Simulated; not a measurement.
# Se2Na2Cu2, HSE06: a self-consistent calculation at fixed positions

Program: an electronic-structure code (development build), plane waves with its own PAW datasets. The cell matches entry 7221370 of the Crystallography Open Database, at 1.031 times its volume per atom.

## Input

Lengths are in Å, energies in eV and positions fractional. Keys for the starting density, mixing and convergence are left out.

```yaml
crystal:
  lattice:
    - [4.141542, 0.0, 0.0]
    - [0.0, 4.141542, 0.0]
    - [0.0, 0.0, 6.889101]
  atoms:
    - { symbol: Se, position: [0.25, 0.25, 0.723] }
    - { symbol: Se, position: [0.75, 0.75, 0.277] }
    - { symbol: Na, position: [0.25, 0.25, 0.151] }
    - { symbol: Na, position: [0.75, 0.75, 0.849] }
    - { symbol: Cu, position: [0.75, 0.25, 0.5], spin: 1.0 }
    - { symbol: Cu, position: [0.25, 0.75, 0.5], spin: 1.0 }
kpoints:
  mp_grid: { grid: [3, 3, 2], shift: [0, 0, 0] }
magnetization:
  spin_polarized: true
scf:
  occupations: { method: fermi_dirac }
hamiltonian:
  pseudopotentials: { kind: paw }
  xc: hse06
basis:
  ecutwfc: 420
```

## Result

The hybrid ran on the mesh above. Its free energy and density were then corrected to a 4×4×3 mesh, by adding the change that a PBE run showed between the two meshes.

- Free energy: -27167.0567 eV per cell, -4527.8428 eV per atom (its zero depends on the PAW datasets)
- Valence electrons: 88
- k-points at the start of the run: 6
- Spin: collinear, with every site's spin moment under 0.01 μB

Electrons near each atom are the smooth valence density's integral over a sphere (radii in Å: Se 1.40, Na 1.40, Cu 1.40). The spheres may overlap, only waves up to 11 Å⁻¹ are summed, and the values aren't ionic charges.

| Atom | Electrons |
|---|---|
| Se 1 | 15.18 |
| Se 2 | 15.18 |
| Na 3 | 8.32 |
| Na 4 | 8.32 |
| Cu 5 | 18.47 |
| Cu 6 | 18.47 |

Long-wave Fourier components of the smooth valence density, as its integral over the cell times exp(-iG·r), in electrons:

| h k l | d, Å | Re | Im |
|---|---|---|---|
| 0 0 1 | 6.889 | -31.3 | 0.00 |
| 0 1 1 | 3.550 | 12.3 | 0.00 |
| 0 1 -1 | 3.550 | -12.3 | 0.00 |
| 1 0 1 | 3.550 | 12.3 | 0.00 |
| 1 0 -1 | 3.550 | -12.3 | 0.00 |
| 0 0 2 | 3.445 | 3.91 | 0.00 |
| 1 1 0 | 2.929 | -5.66 | 0.00 |
| 1 -1 0 | 2.929 | 5.66 | 0.00 |
| 1 1 1 | 2.695 | -31.9 | 0.00 |
| 1 1 -1 | 2.695 | -31.9 | 0.00 |
| 1 -1 1 | 2.695 | 31.9 | 0.00 |
| 1 -1 -1 | 2.695 | 31.9 | 0.00 |
| 0 1 2 | 2.648 | -18.5 | 0.00 |
| 0 1 -2 | 2.648 | 18.5 | 0.00 |

This state isn't known to be the ground state.
